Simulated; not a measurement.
# Be2, r2SCAN: a self-consistent calculation at fixed positions

Program: an electronic-structure code (development build), plane waves with its own PAW datasets. The cell matches entry 9012014 of the Crystallography Open Database, at 1.000 times its volume per atom.

## Input

Lengths are in Å, energies in eV and positions fractional. Keys for the starting density, mixing and convergence are left out.

```yaml
crystal:
  lattice:
    - [2.293202, 0.0, 0.0]
    - [-1.146601, 1.985971, 0.0]
    - [0.0, 0.0, 3.593003]
  atoms:
    - { symbol: Be, position: [0.33333, 0.66667, 0.25] }
    - { symbol: Be, position: [0.66666, 0.33333, 0.75] }
kpoints:
  mp_grid: { grid: [9, 9, 5], shift: [0.0, 0.0, 0.0] }
magnetization:
  spin_polarized: false
scf:
  occupations: { method: tetrahedron }
  lower_state_search: "off"
hamiltonian:
  pseudopotentials: { kind: paw }
  xc: r2scan
basis:
  ecutwfc: 500
```

## Result

- Free energy: -186.6566 eV per cell, -93.3283 eV per atom (its zero depends on the PAW datasets)
- Valence electrons: 4
- k-points at the start of the run: 36
- Spin: not polarised

Electrons near each atom are the smooth valence density's integral over a sphere (radii in Å: Be 1.31). The spheres may overlap, only waves up to 11 Å⁻¹ are summed, and the values aren't ionic charges.

| Atom | Electrons |
|---|---|
| Be 1 | 2.32 |
| Be 2 | 2.32 |

Long-wave Fourier components of the smooth valence density, as its integral over the cell times exp(-iG·r), in electrons:

| h k l | d, Å | Re | Im |
|---|---|---|---|
| 0 1 0 | 1.986 | -0.07 | 0.00 |
| 1 0 0 | 1.986 | -0.07 | 0.00 |
| 1 -1 0 | 1.986 | -0.07 | 0.00 |
| 0 0 2 | 1.796 | 0.10 | 0.00 |
| 0 1 1 | 1.738 | -0.10 | 0.00 |
| 0 1 -1 | 1.738 | 0.10 | 0.00 |
| 1 0 1 | 1.738 | 0.10 | 0.00 |
| 1 0 -1 | 1.738 | -0.10 | 0.00 |
| 1 -1 1 | 1.738 | -0.10 | 0.00 |
| 1 -1 -1 | 1.738 | 0.10 | 0.00 |
| 0 1 2 | 1.332 | -0.04 | 0.00 |
| 0 1 -2 | 1.332 | -0.04 | 0.00 |
| 1 0 2 | 1.332 | -0.04 | 0.00 |
| 1 0 -2 | 1.332 | -0.04 | 0.00 |

This state isn't known to be the ground state.
